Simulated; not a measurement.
# GeMnF6, PBE: a self-consistent calculation at fixed positions

Program: an electronic-structure code (development build), plane waves with its own PAW datasets. The cell is a known structure type with other elements put in, then strained and with its atoms displaced. It was generated, and needn't be a real material.

## Input

Lengths are in Å, energies in eV and positions fractional. Keys for the starting density, mixing and convergence are left out.

```yaml
crystal:
  lattice:
    - [2.573828, 4.441323, -0.076933]
    - [-2.529781, 4.415892, 0.031904]
    - [-0.109477, -2.975049, 4.594717]
  atoms:
    - { symbol: Ge, position: [0.940736, 0.027607, 0.956829] }
    - { symbol: Mn, position: [0.556055, 0.493943, 0.544826] }
    - { symbol: F, position: [0.350977, 0.855676, 0.260025] }
    - { symbol: F, position: [0.978243, 0.370855, 0.208687] }
    - { symbol: F, position: [0.821144, 0.015248, 0.299272] }
    - { symbol: F, position: [0.571271, 0.224965, 0.714843] }
    - { symbol: F, position: [0.923873, 0.624619, 0.680563] }
    - { symbol: F, position: [0.169306, 0.988004, 0.722718] }
kpoints:
  mp_grid: { grid: [4, 4, 4], shift: [0.5, 0.5, 0.5] }
magnetization:
  spin_polarized: false
scf:
  occupations: { method: fermi_dirac }
  lower_state_search: "off"
hamiltonian:
  pseudopotentials: { kind: paw }
  xc: pbe
basis:
  ecutwfc: 420
```

## Result

- Free energy: -13039.4490 eV per cell, -1629.9311 eV per atom (its zero depends on the PAW datasets)
- Energy extrapolated to zero smearing: -13039.3005 eV per cell
- Valence electrons: 71
- k-points at the start of the run: 32
- Spin: not polarised

Electrons near each atom are the smooth valence density's integral over a sphere (radii in Å: Ge 1.40, Mn 1.40, F 0.96). The spheres may overlap, only waves up to 11 Å⁻¹ are summed, and the values aren't ionic charges.

| Atom | Electrons |
|---|---|
| Ge 1 | 14.16 |
| Mn 2 | 14.02 |
| F 3 | 6.65 |
| F 4 | 6.77 |
| F 5 | 6.60 |
| F 6 | 6.76 |
| F 7 | 6.68 |
| F 8 | 6.65 |

Long-wave Fourier components of the smooth valence density, as its integral over the cell times exp(-iG·r), in electrons:

| h k l | d, Å | Re | Im |
|---|---|---|---|
| 0 0 1 | 4.577 | -6.79 | 5.94 |
| 0 1 0 | 4.230 | 7.39 | -3.80 |
| 1 1 -1 | 4.226 | 6.52 | -2.66 |
| 1 0 0 | 4.173 | 7.02 | 9.60 |
| 1 0 -1 | 3.799 | 19.9 | 0.43 |
| 1 1 0 | 3.705 | 21.5 | -4.60 |
| 0 1 -1 | 3.654 | 16.0 | -0.17 |
| 0 1 1 | 2.749 | 17.4 | -5.21 |
| 1 1 -2 | 2.726 | 18.2 | -2.44 |
| 1 0 1 | 2.662 | 15.3 | -3.99 |
| 2 1 -1 | 2.566 | 10.6 | -1.07 |
| 1 -1 0 | 2.550 | 6.63 | -4.77 |
| 1 2 -1 | 2.544 | -1.23 | -2.62 |
| 1 0 -2 | 2.380 | -3.96 | 0.71 |

This state isn't known to be the ground state.
